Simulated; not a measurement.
# Ba3Bi3Na3, PBE: a self-consistent calculation at fixed positions

Program: an electronic-structure code (development build), plane waves with its own PAW datasets. The cell is strained, with displaced atoms. It was generated, and needn't be a real material.

## Input

Lengths are in Å, energies in eV and positions fractional. Keys for the starting density, mixing and convergence are left out.

```yaml
crystal:
  lattice:
    - [4.205475, 7.49915, -0.212563]
    - [-4.525226, 7.683758, -0.090122]
    - [-0.072558, -0.103559, 5.290518]
  atoms:
    - { symbol: Ba, position: [0.417247, 0.578209, 0.001797] }
    - { symbol: Ba, position: [0.583518, 0.000171, 0.995199] }
    - { symbol: Ba, position: [0.00658, 0.411339, 0.001891] }
    - { symbol: Bi, position: [0.994902, 0.006597, 0.99226] }
    - { symbol: Na, position: [0.234345, 0.004535, 0.504028] }
    - { symbol: Na, position: [0.994799, 0.760612, 0.502452] }
    - { symbol: Na, position: [0.750433, 0.239745, 0.521035] }
    - { symbol: Bi, position: [0.670368, 0.669676, 0.493694] }
    - { symbol: Bi, position: [0.334069, 0.33597, 0.503416] }
kpoints:
  mp_grid: { grid: [3, 3, 4], shift: [0.5, 0.5, 0.0] }
magnetization:
  spin_polarized: false
scf:
  occupations: { method: fermi_dirac }
  lower_state_search: "off"
hamiltonian:
  pseudopotentials: { kind: paw }
  xc: pbe
basis:
  ecutwfc: 420
```

## Result

- Free energy: -59504.4775 eV per cell, -6611.6086 eV per atom (its zero depends on the PAW datasets)
- Energy extrapolated to zero smearing: -59504.4754 eV per cell
- Valence electrons: 102
- k-points at the start of the run: 19
- Spin: not polarised

Electrons near each atom are the smooth valence density's integral over a sphere (radii in Å: Ba 1.40, Bi 1.40, Na 1.40). The spheres may overlap, only waves up to 11 Å⁻¹ are summed, and the values aren't ionic charges.

| Atom | Electrons |
|---|---|
| Ba 1 | 7.33 |
| Ba 2 | 7.34 |
| Ba 3 | 7.34 |
| Bi 4 | 12.92 |
| Na 5 | 8.25 |
| Na 6 | 8.25 |
| Na 7 | 8.26 |
| Bi 8 | 12.92 |
| Bi 9 | 12.94 |

Long-wave Fourier components of the smooth valence density, as the integral over the cell of the density times exp(-iG·r), in electrons:

| h k l | d, Å | Re | Im |
|---|---|---|---|
| 0 1 0 | 7.705 | 3.54 | -1.03 |
| 1 1 0 | 7.582 | 3.01 | 1.13 |
| 1 0 0 | 7.424 | 3.48 | 0.65 |
| 0 0 1 | 5.286 | -15.9 | 1.78 |
| 1 2 0 | 4.457 | 19.7 | -5.42 |
| 1 1 -1 | 4.421 | 10.5 | -2.25 |
| 1 0 -1 | 4.399 | 9.74 | -0.83 |
| 0 1 1 | 4.369 | 10.7 | 0.35 |
| 1 -1 0 | 4.361 | 20.5 | -2.75 |
| 0 1 -1 | 4.348 | 7.74 | -1.98 |
| 2 1 0 | 4.294 | 17.8 | 2.69 |
| 1 1 1 | 4.256 | 8.81 | 0.77 |
| 1 0 1 | 4.218 | 8.63 | 0.39 |
| 0 2 0 | 3.853 | 2.62 | -0.52 |

This state isn't known to be the ground state.
